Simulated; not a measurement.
# S4RuHgCu2, PBE: a self-consistent calculation at fixed positions

Program: an electronic-structure code (development build), plane waves with its own PAW datasets. The cell is a known structure type with other elements put in, at an estimated volume. It was generated, and needn't be a real material.

## Input

Lengths are in Å, energies in eV and positions fractional. Keys for the starting density, mixing and convergence are left out.

```yaml
crystal:
  lattice:
    - [0.0, 5.43107, 0.0]
    - [5.43107, 0.0, 0.0]
    - [2.715535, 2.715535, -5.217135]
  atoms:
    - { symbol: S, position: [0.4, 0.4, 0.7358] }
    - { symbol: S, position: [0.6, 0.1358, 0.2642] }
    - { symbol: S, position: [0.8642, 0.8642, 0.7358] }
    - { symbol: S, position: [0.1358, 0.6, 0.2642] }
    - { symbol: Ru, position: [0.5, 0.5, 0.0], spin: 2.0 }
    - { symbol: Hg, position: [0.0, 0.0, 0.0] }
    - { symbol: Cu, position: [0.75, 0.25, 0.5], spin: 1.0 }
    - { symbol: Cu, position: [0.25, 0.75, 0.5], spin: 1.0 }
kpoints:
  mp_grid: { grid: [4, 4, 4], shift: [0.0, 0.0, 0.5] }
magnetization:
  spin_polarized: true
scf:
  occupations: { method: fermi_dirac }
hamiltonian:
  pseudopotentials: { kind: paw }
  xc: pbe
basis:
  ecutwfc: 420
```

## Result

- Free energy: -36551.8657 eV per cell, -4568.9832 eV per atom (its zero depends on the PAW datasets)
- Energy extrapolated to zero smearing: -36551.8079 eV per cell
- Valence electrons: 98
- k-points at the start of the run: 11
- Spin: collinear, with every site's spin moment under 0.01 μB

Electrons near each atom are the smooth valence density's integral over a sphere (radii in Å: S 1.32, Ru 1.40, Hg 1.40, Cu 1.40). The spheres may overlap, only waves up to 11 Å⁻¹ are summed, and the values aren't ionic charges.

| Atom | Electrons |
|---|---|
| S 1 | 5.53 |
| S 2 | 5.53 |
| S 3 | 5.53 |
| S 4 | 5.53 |
| Ru 5 | 15.42 |
| Hg 6 | 18.75 |
| Cu 7 | 18.80 |
| Cu 8 | 18.80 |

Long-wave Fourier components of the smooth valence density, as its integral over the cell times exp(-iG·r), in electrons:

| h k l | d, Å | Re | Im |
|---|---|---|---|
| 0 0 1 | 5.217 | -5.89 | 0.00 |
| 0 1 0 | 4.817 | 2.14 | 0.00 |
| 0 1 1 | 4.817 | 2.14 | 0.00 |
| 1 0 0 | 4.817 | 2.14 | 0.00 |
| 1 0 1 | 4.817 | 2.14 | 0.00 |
| 1 1 1 | 3.840 | -5.51 | 0.00 |
| 1 -1 0 | 3.840 | -5.51 | 0.00 |
| 1 1 0 | 3.093 | 52.1 | 10.8 |
| 1 1 2 | 3.093 | 52.1 | -10.8 |
| 1 -1 1 | 3.093 | 52.1 | 10.8 |
| 1 -1 -1 | 3.093 | 52.1 | -10.8 |
| 0 1 2 | 2.929 | 3.74 | 0.00 |
| 0 1 -1 | 2.929 | 3.74 | 0.00 |
| 1 0 2 | 2.929 | 3.74 | 0.00 |

This state isn't known to be the ground state.
